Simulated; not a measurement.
# ClHg, PBE: a self-consistent calculation at fixed positions

Program: an electronic-structure code (development build), plane waves with its own PAW datasets. The cell is a known structure type with other elements put in, at an estimated volume. It was generated, and needn't be a real material.

## Input

Lengths are in Å, energies in eV and positions fractional. Keys for the starting density, mixing and convergence are left out.

```yaml
crystal:
  lattice:
    - [0.0, 2.968006, 2.968006]
    - [2.968006, 0.0, 2.968006]
    - [2.968006, 2.968006, 0.0]
  atoms:
    - { symbol: Cl, position: [0.5, 0.5, 0.5] }
    - { symbol: Hg, position: [0.0, 0.0, 0.0] }
kpoints:
  mp_grid: { grid: [5, 5, 5], shift: [0.0, 0.0, 0.0] }
magnetization:
  spin_polarized: false
scf:
  occupations: { method: fermi_dirac, width: 0.1279 }
  lower_state_search: "off"
hamiltonian:
  pseudopotentials: { kind: paw }
  xc: pbe
basis:
  ecutwfc: 420
```

## Result

- Free energy: -14893.3848 eV per cell, -7446.6924 eV per atom (its zero depends on the PAW datasets)
- Energy extrapolated to zero smearing: -14893.3467 eV per cell
- Valence electrons: 27
- k-points at the start of the run: 10
- Spin: not polarised

Electrons near each atom are the smooth valence density's integral over a sphere (radii in Å: Cl 1.28, Hg 1.40). The spheres may overlap, only waves up to 11 Å⁻¹ are summed, and the values aren't ionic charges.

| Atom | Electrons |
|---|---|
| Cl 1 | 6.11 |
| Hg 2 | 18.40 |

Long-wave Fourier components of the smooth valence density, as the integral over the cell of the density times exp(-iG·r), in electrons:

| h k l | d, Å | Re | Im |
|---|---|---|---|
| 0 0 1 | 3.427 | 9.69 | 0.00 |
| 0 1 0 | 3.427 | 9.69 | 0.00 |
| 1 0 0 | 3.427 | 9.69 | 0.00 |
| 1 1 1 | 3.427 | 9.69 | 0.00 |
| 0 1 1 | 2.968 | 15.8 | 0.00 |
| 1 0 1 | 2.968 | 15.8 | 0.00 |
| 1 1 0 | 2.968 | 15.8 | 0.00 |
| 0 1 -1 | 2.099 | 10.0 | 0.00 |
| 1 0 -1 | 2.099 | 10.0 | 0.00 |
| 1 1 2 | 2.099 | 10.0 | 0.00 |
| 1 2 1 | 2.099 | 10.0 | 0.00 |
| 1 -1 0 | 2.099 | 10.0 | 0.00 |
| 2 1 1 | 2.099 | 10.0 | 0.00 |
| 0 1 2 | 1.790 | 5.59 | 0.00 |

This state isn't known to be the ground state.
